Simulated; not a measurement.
# SmO6MoBa2, a composed functional +U: a self-consistent calculation at fixed positions

Program: an electronic-structure code (development build), plane waves with its own PAW datasets. The cell is a slab in vacuum. It was generated, and needn't be a real material.

## Input

Lengths are in Å, energies in eV and positions fractional. Keys for the starting density, mixing and convergence are left out.

```yaml
crystal:
  lattice:
    - [5.869633, 0.0, 0.0]
    - [2.941592, -4.968903, 0.0]
    - [0.0, 0.0, 12.324469]
  atoms:
    - { symbol: Sm, position: [0.219366, 0.20226, 0.334267] }
    - { symbol: O, position: [0.027922, 0.561903, 0.234408] }
    - { symbol: O, position: [0.720437, 0.187049, 0.057039] }
    - { symbol: Mo, position: [0.876426, 0.875291, 0.144733] }
    - { symbol: Ba, position: [0.545271, 0.535291, 0.234883] }
    - { symbol: Ba, position: [0.212397, 0.207248, 0.050324] }
    - { symbol: O, position: [0.041426, 0.02207, 0.231432] }
    - { symbol: O, position: [0.18977, 0.707481, 0.053545] }
    - { symbol: O, position: [0.717895, 0.711438, 0.05486] }
    - { symbol: O, position: [0.561701, 0.028795, 0.232758] }
kpoints:
  mp_grid: { grid: [4, 4, 1], shift: [0.5, 0.5, 0.0] }
magnetization:
  spin_polarized: false
scf:
  occupations: { method: fermi_dirac }
hamiltonian:
  pseudopotentials: { kind: paw }
  xc: { exchange: rpw86, correlation: lda }
  hubbard:
    projectors: all-electron-ortho-atomic
    sites:
      - { species: Mo, l: d, u_eff: 1.86 }
      - { species: Sm, l: f, u_eff: 6.53 }
basis:
  ecutwfc: 420
```

## Result

- Free energy: -29048.0757 eV per cell, -2904.8076 eV per atom (its zero depends on the PAW datasets)
- Energy extrapolated to zero smearing: -29048.0676 eV per cell
- Valence electrons: 86
- k-points at the start of the run: 8
- Spin: not polarised

Electrons near each atom are the smooth valence density's integral over a sphere (radii in Å: Sm 1.40, O 0.95, Mo 1.40, Ba 1.40). The spheres may overlap, only waves up to 11 Å⁻¹ are summed, and the values aren't ionic charges.

| Atom | Electrons |
|---|---|
| Sm 1 | 14.13 |
| O 2 | 5.82 |
| O 3 | 5.68 |
| Mo 4 | 13.67 |
| Ba 5 | 7.39 |
| Ba 6 | 7.34 |
| O 7 | 5.81 |
| O 8 | 5.65 |
| O 9 | 5.64 |
| O 10 | 5.83 |

Eigenvalues of the Hubbard occupation matrices (for one spin):

- Sm 1 4f: 0.00 0.00 0.01 0.01 0.92 0.98 0.99
- Mo 4 4d: 0.37 0.39 0.40 0.42 0.42

Long-wave Fourier components of the smooth valence density, as its integral over the cell times exp(-iG·r), in electrons:

| h k l | d, Å | Re | Im |
|---|---|---|---|
| 0 0 1 | 12.325 | 29.2 | -59.6 |
| 0 0 2 | 6.162 | -14.3 | -20.0 |
| 1 1 0 | 5.057 | -10.9 | 6.50 |
| 1 0 0 | 5.051 | 11.0 | -3.52 |
| 0 1 0 | 4.969 | 11.8 | -2.85 |
| 1 1 1 | 4.678 | 8.88 | 18.5 |
| 1 1 -1 | 4.678 | -0.05 | 1.87 |
| 1 0 1 | 4.674 | 1.60 | 2.27 |
| 1 0 -1 | 4.674 | 7.50 | 18.3 |
| 0 1 1 | 4.608 | 1.00 | 1.20 |
| 0 1 -1 | 4.608 | 6.16 | 19.2 |
| 0 0 3 | 4.108 | 7.54 | -1.73 |
| 1 1 2 | 3.909 | 18.2 | -8.35 |
| 1 1 -2 | 3.909 | -10.9 | 8.47 |

This state isn't known to be the ground state.
